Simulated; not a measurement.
# F2, a composed functional: a self-consistent calculation at fixed positions

Program: an electronic-structure code (development build), plane waves with its own PAW datasets. The system is an isolated atom, molecule or cluster in a periodic box.

## Input

Lengths are in Å, energies in eV and positions fractional. Keys for the starting density, mixing and convergence are left out.

```yaml
crystal:
  lattice:
    - [8.520148, 0.0, 0.0]
    - [0.0, 9.293232, 0.0]
    - [0.0, 0.0, 8.47688]
  atoms:
    - { symbol: F, position: [0.504615111, 0.444000018, 0.506874398], spin: 2.0 }
    - { symbol: F, position: [0.495384889, 0.555999982, 0.493125602], spin: 0.0 }
kpoints:
  mp_grid: { grid: [1, 1, 1], shift: [0.0, 0.0, 0.0] }
magnetization:
  spin_polarized: true
scf:
  occupations: { method: fermi_dirac }
hamiltonian:
  pseudopotentials: { kind: paw }
  xc: { exchange: { rpbe: 0.62, rpw86: 0.38 }, correlation: pbe }
basis:
  ecutwfc: 420
```

## Result

- Free energy: -1613.6747 eV per cell, -806.8373 eV per atom (its zero depends on the PAW datasets)
- Energy extrapolated to zero smearing: -1613.6747 eV per cell
- Valence electrons: 14
- k-points at the start of the run: 1
- Spin: collinear, with every site's spin moment under 0.01 μB

Electrons near each atom are the smooth valence density's integral over a sphere (radii in Å: F 0.96). The spheres may overlap, only waves up to 11 Å⁻¹ are summed, and the values aren't ionic charges.

| Atom | Electrons |
|---|---|
| F 1 | 7.96 |
| F 2 | 7.96 |

Long-wave Fourier components of the smooth valence density, as its integral over the cell times exp(-iG·r), in electrons:

| h k l | d, Å | Re | Im |
|---|---|---|---|
| 0 1 0 | 9.293 | -12.7 | 0.00 |
| 1 0 0 | 8.520 | -13.5 | 0.00 |
| 0 0 1 | 8.477 | -13.5 | 0.00 |
| 1 1 0 | 6.280 | 12.4 | 0.00 |
| 1 -1 0 | 6.280 | 12.1 | 0.00 |
| 0 1 1 | 6.263 | 12.4 | 0.00 |
| 0 1 -1 | 6.263 | 12.0 | 0.00 |
| 1 0 1 | 6.009 | 13.0 | 0.00 |
| 1 0 -1 | 6.009 | 13.0 | 0.00 |
| 1 1 1 | 5.046 | -12.1 | 0.00 |
| 1 1 -1 | 5.046 | -11.8 | 0.00 |
| 1 -1 1 | 5.046 | -11.5 | 0.00 |
| 1 -1 -1 | 5.046 | -11.9 | 0.00 |
| 0 2 0 | 4.647 | 9.33 | 0.00 |

This state isn't known to be the ground state.
